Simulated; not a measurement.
# Pb2Cl6, a composed functional: a self-consistent calculation at fixed positions

Program: an electronic-structure code (development build), plane waves with its own PAW datasets. The cell is a known structure type with other elements put in, at an estimated volume. It was generated, and needn't be a real material.

## Input

Lengths are in Å, energies in eV and positions fractional. Keys for the starting density, mixing and convergence are left out.

```yaml
crystal:
  lattice:
    - [3.303329, 5.710516, 0.0]
    - [3.303329, -5.710516, 0.0]
    - [2.164171, 0.0, -6.107704]
  atoms:
    - { symbol: Pb, position: [0.16643, 0.83357, 0.5] }
    - { symbol: Pb, position: [0.83357, 0.16643, 0.5] }
    - { symbol: Cl, position: [0.57835, 0.93139, 0.2605] }
    - { symbol: Cl, position: [0.06861, 0.42165, 0.7395] }
    - { symbol: Cl, position: [0.42165, 0.06861, 0.7395] }
    - { symbol: Cl, position: [0.93139, 0.57835, 0.2605] }
    - { symbol: Cl, position: [0.77688, 0.77688, 0.74341] }
    - { symbol: Cl, position: [0.22312, 0.22312, 0.25659] }
kpoints:
  mp_grid: { grid: [2, 2, 2], shift: [0, 0, 0] }
magnetization:
  spin_polarized: false
scf:
  occupations: { method: fermi_dirac }
hamiltonian:
  pseudopotentials: { kind: paw }
  xc: { preset: r2scan0, exx: 0.146 }
basis:
  ecutwfc: 500
```

## Result

The hybrid ran on the mesh above. Its free energy and density were then corrected to a 4×4×3 mesh, by adding the change that an r2SCAN run showed between the two meshes.

- Free energy: -30345.4692 eV per cell, -3793.1837 eV per atom (its zero depends on the PAW datasets)
- Valence electrons: 70
- k-points at the start of the run: 6
- Spin: not polarised

Electrons near each atom are the smooth valence density's integral over a sphere (radii in Å: Pb 1.40, Cl 1.28). The spheres may overlap, only waves up to 11 Å⁻¹ are summed, and the values aren't ionic charges.

| Atom | Electrons |
|---|---|
| Pb 1 | 11.97 |
| Pb 2 | 11.97 |
| Cl 3 | 6.22 |
| Cl 4 | 6.22 |
| Cl 5 | 6.22 |
| Cl 6 | 6.22 |
| Cl 7 | 6.22 |
| Cl 8 | 6.22 |

Long-wave Fourier components of the smooth valence density, as its integral over the cell times exp(-iG·r), in electrons:

| h k l | d, Å | Re | Im |
|---|---|---|---|
| 0 0 1 | 6.108 | -25.1 | 0.00 |
| 1 -1 0 | 5.710 | -13.5 | 0.00 |
| 1 0 0 | 5.467 | 13.2 | 0.00 |
| 0 1 0 | 5.467 | 13.2 | 0.00 |
| 1 0 1 | 4.840 | -11.5 | 0.00 |
| 0 1 1 | 4.840 | -11.5 | 0.00 |
| 1 -1 1 | 4.171 | 9.91 | 0.00 |
| 1 -1 -1 | 4.171 | 9.91 | 0.00 |
| 0 1 -1 | 3.585 | -7.93 | 0.00 |
| 1 0 -1 | 3.585 | -7.93 | 0.00 |
| 2 -1 0 | 3.248 | -15.1 | 0.00 |
| 1 -2 0 | 3.248 | -15.1 | 0.00 |
| 1 1 1 | 3.247 | -16.2 | 0.00 |
| 1 1 0 | 3.114 | -6.14 | 0.00 |

This state isn't known to be the ground state.
